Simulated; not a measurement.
# Ga4Ni2Y2, PBE: a self-consistent calculation at fixed positions

Program: an electronic-structure code (development build), plane waves with its own PAW datasets. The cell is strained, with displaced atoms. It was generated, and needn't be a real material.

## Input

Lengths are in Å, energies in eV and positions fractional. Keys for the starting density, mixing and convergence are left out.

```yaml
crystal:
  lattice:
    - [4.087652, 0.006483, -0.011855]
    - [2.03594, -4.981686, -0.009938]
    - [0.018998, -0.005283, -6.540641]
  atoms:
    - { symbol: Ga, position: [0.356816, 0.284235, 0.949159] }
    - { symbol: Ga, position: [0.653334, 0.714947, 0.451484] }
    - { symbol: Ga, position: [0.658575, 0.691337, 0.059141] }
    - { symbol: Ga, position: [0.350019, 0.280363, 0.567322] }
    - { symbol: Ni, position: [0.778014, 0.433567, 0.744693] }
    - { symbol: Ni, position: [0.214699, 0.577922, 0.258344] }
    - { symbol: "Y", position: [0.063978, 0.862679, 0.745362] }
    - { symbol: "Y", position: [0.918458, 0.13558, 0.250614] }
kpoints:
  mp_grid: { grid: [5, 4, 3], shift: [0.0, 0.0, 0.5] }
magnetization:
  spin_polarized: false
scf:
  occupations: { method: fermi_dirac }
  lower_state_search: "off"
hamiltonian:
  pseudopotentials: { kind: paw }
  xc: pbe
basis:
  ecutwfc: 420
```

## Result

- Free energy: -34513.9420 eV per cell, -4314.2428 eV per atom (its zero depends on the PAW datasets)
- Energy extrapolated to zero smearing: -34513.8900 eV per cell
- Valence electrons: 110
- k-points at the start of the run: 31
- Spin: not polarised

Electrons near each atom are the smooth valence density's integral over a sphere (radii in Å: Ga 1.40, Ni 1.38, Y 1.40). The spheres may overlap, only waves up to 11 Å⁻¹ are summed, and the values aren't ionic charges.

| Atom | Electrons |
|---|---|
| Ga 1 | 12.30 |
| Ga 2 | 12.35 |
| Ga 3 | 12.30 |
| Ga 4 | 12.34 |
| Ni 5 | 17.94 |
| Ni 6 | 17.89 |
| Y 7 | 9.00 |
| Y 8 | 9.00 |

Long-wave Fourier components of the smooth valence density, as its integral over the cell times exp(-iG·r), in electrons:

| h k l | d, Å | Re | Im |
|---|---|---|---|
| 0 0 1 | 6.541 | -1.58 | 0.74 |
| 0 1 0 | 4.985 | -29.5 | 0.55 |
| 0 1 1 | 3.968 | 16.2 | -1.31 |
| 0 1 -1 | 3.962 | -17.4 | -1.27 |
| 1 0 0 | 3.786 | -5.86 | 1.51 |
| 1 1 0 | 3.778 | -6.52 | 0.24 |
| 1 0 1 | 3.284 | -12.6 | -0.76 |
| 1 1 1 | 3.280 | 13.6 | -1.40 |
| 0 0 2 | 3.270 | -11.1 | -2.22 |
| 1 0 -1 | 3.270 | 11.4 | 1.25 |
| 1 1 -1 | 3.263 | -12.3 | 1.08 |
| 0 1 2 | 2.736 | 9.33 | 0.19 |
| 0 1 -2 | 2.732 | 12.2 | -1.01 |
| 1 -1 0 | 2.583 | 17.8 | -3.16 |

This state isn't known to be the ground state.
